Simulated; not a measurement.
# PLiS4Zn, r2SCAN: a self-consistent calculation at fixed positions

Program: an electronic-structure code (development build), plane waves with its own PAW datasets. The cell is a slab in vacuum. It was generated, and needn't be a real material.

## Input

Lengths are in Å, energies in eV and positions fractional. Keys for the starting density, mixing and convergence are left out.

```yaml
crystal:
  lattice:
    - [5.835669, 0.0, 0.0]
    - [3.098132, 9.984306, 0.0]
    - [0.0, 0.0, 12.330023]
  atoms:
    - { symbol: P, position: [0.887976, 0.483179, 0.105551] }
    - { symbol: Li, position: [0.706255, 0.843532, 0.154996] }
    - { symbol: S, position: [0.41923, 0.954891, 0.015488] }
    - { symbol: S, position: [0.172421, 0.321357, 0.092637] }
    - { symbol: S, position: [0.034912, 0.658087, 0.148867] }
    - { symbol: S, position: [0.91108, 0.031738, 0.198637] }
    - { symbol: Zn, position: [0.072096, 0.13153, 0.060209] }
kpoints:
  mp_grid: { grid: [3, 2, 1], shift: [0.5, 0.0, 0.0] }
magnetization:
  spin_polarized: false
scf:
  occupations: { method: fermi_dirac, width: 0.0624 }
  lower_state_search: "off"
hamiltonian:
  pseudopotentials: { kind: paw }
  xc: r2scan
basis:
  ecutwfc: 500
```

## Result

- Free energy: -7911.7332 eV per cell, -1130.2476 eV per atom (its zero depends on the PAW datasets)
- Energy extrapolated to zero smearing: -7911.6652 eV per cell
- Valence electrons: 44
- k-points at the start of the run: 4
- Spin: not polarised

Electrons near each atom are the smooth valence density's integral over a sphere (radii in Å: P 1.39, Li 1.40, S 1.32, Zn 1.40). The spheres may overlap, only waves up to 11 Å⁻¹ are summed, and the values aren't ionic charges.

| Atom | Electrons |
|---|---|
| P 1 | 4.44 |
| Li 2 | 2.68 |
| S 3 | 5.02 |
| S 4 | 5.45 |
| S 5 | 5.14 |
| S 6 | 5.00 |
| Zn 7 | 11.24 |

Long-wave Fourier components of the smooth valence density, as its integral over the cell times exp(-iG·r), in electrons:

| h k l | d, Å | Re | Im |
|---|---|---|---|
| 0 0 1 | 12.330 | 31.7 | -23.3 |
| 0 1 0 | 9.984 | 10.2 | -6.38 |
| 0 1 1 | 7.759 | 6.22 | -10.0 |
| 0 1 -1 | 7.759 | 9.11 | -3.54 |
| 0 0 2 | 6.165 | 9.20 | -26.6 |
| 1 1 0 | 5.628 | -6.97 | -9.23 |
| 1 0 0 | 5.574 | 18.2 | -5.14 |
| 0 1 2 | 5.246 | 0.33 | -9.08 |
| 0 1 -2 | 5.246 | 8.69 | -4.90 |
| 1 1 1 | 5.120 | -6.84 | -8.85 |
| 1 1 -1 | 5.120 | -6.95 | -13.0 |
| 1 0 1 | 5.079 | 12.3 | -19.1 |
| 1 0 -1 | 5.079 | 11.2 | 5.93 |
| 0 2 0 | 4.992 | 4.90 | -7.42 |

This state isn't known to be the ground state.
